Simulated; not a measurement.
# Ca4C6Se2H2, a composed functional: a self-consistent calculation at fixed positions

Program: an electronic-structure code (development build), plane waves with its own PAW datasets. The cell is a known structure type with other elements put in, at an estimated volume. It was generated, and needn't be a real material.

## Input

Lengths are in Å, energies in eV and positions fractional. Keys for the starting density, mixing and convergence are left out.

```yaml
crystal:
  lattice:
    - [7.128445, 0.0, 0.0]
    - [0.0, 7.128445, 0.0]
    - [0.0, 0.0, 3.919412]
  atoms:
    - { symbol: Ca, position: [0.18142, 0.68142, 0.5] }
    - { symbol: Ca, position: [0.31858, 0.18142, 0.5] }
    - { symbol: Ca, position: [0.81858, 0.31858, 0.5] }
    - { symbol: Ca, position: [0.68142, 0.81858, 0.5] }
    - { symbol: C, position: [0.63735, 0.13735, 0.0] }
    - { symbol: C, position: [0.86265, 0.63735, 0.0] }
    - { symbol: C, position: [0.36265, 0.86265, 0.0] }
    - { symbol: C, position: [0.13735, 0.36265, 0.0] }
    - { symbol: C, position: [0.0, 0.5, 0.0] }
    - { symbol: C, position: [0.5, 0.0, 0.0] }
    - { symbol: Se, position: [0.0, 0.0, 0.0] }
    - { symbol: Se, position: [0.5, 0.5, 0.0] }
    - { symbol: H, position: [0.0, 0.0, 0.5] }
    - { symbol: H, position: [0.5, 0.5, 0.5] }
kpoints:
  mp_grid: { grid: [3, 3, 5], shift: [0.0, 0.0, 0.0] }
magnetization:
  spin_polarized: false
scf:
  occupations: { method: fermi_dirac }
  lower_state_search: "off"
hamiltonian:
  pseudopotentials: { kind: paw }
  xc: { exchange: { pbe: 0.28, rpw86: 0.72 }, correlation: pbesol }
basis:
  ecutwfc: 420
```

## Result

- Free energy: -19891.4606 eV per cell, -1420.8186 eV per atom (its zero depends on the PAW datasets)
- Energy extrapolated to zero smearing: -19891.4049 eV per cell
- Valence electrons: 98
- k-points at the start of the run: 9
- Spin: not polarised

Electrons near each atom are the smooth valence density's integral over a sphere (radii in Å: Ca 1.40, C 1.06, Se 1.40, H 0.66). The spheres may overlap, only waves up to 11 Å⁻¹ are summed, and the values aren't ionic charges.

| Atom | Electrons |
|---|---|
| Ca 1 | 8.47 |
| Ca 2 | 8.47 |
| Ca 3 | 8.47 |
| Ca 4 | 8.47 |
| C 5 | 3.94 |
| C 6 | 3.94 |
| C 7 | 3.94 |
| C 8 | 3.94 |
| C 9 | 4.50 |
| C 10 | 4.50 |
| Se 11 | 14.97 |
| Se 12 | 14.97 |
| H 13 | 0.62 |
| H 14 | 0.62 |

Long-wave Fourier components of the smooth valence density, as its integral over the cell times exp(-iG·r), in electrons:

| h k l | d, Å | Re | Im |
|---|---|---|---|
| 1 1 0 | 5.041 | 11.6 | 0.00 |
| 1 -1 0 | 5.041 | 11.6 | 0.00 |
| 0 0 1 | 3.919 | 14.5 | 0.00 |
| 0 2 0 | 3.564 | 12.2 | 0.00 |
| 2 0 0 | 3.564 | 12.2 | 0.00 |
| 1 2 0 | 3.188 | -8.48 | 0.00 |
| 1 -2 0 | 3.188 | 8.48 | 0.00 |
| 2 1 0 | 3.188 | 8.48 | 0.00 |
| 2 -1 0 | 3.188 | -8.48 | 0.00 |
| 1 1 1 | 3.094 | 16.0 | 0.00 |
| 1 1 -1 | 3.094 | 16.0 | 0.00 |
| 1 -1 1 | 3.094 | 16.0 | 0.00 |
| 1 -1 -1 | 3.094 | 16.0 | 0.00 |
| 0 2 1 | 2.637 | 34.3 | 0.00 |

This state isn't known to be the ground state.
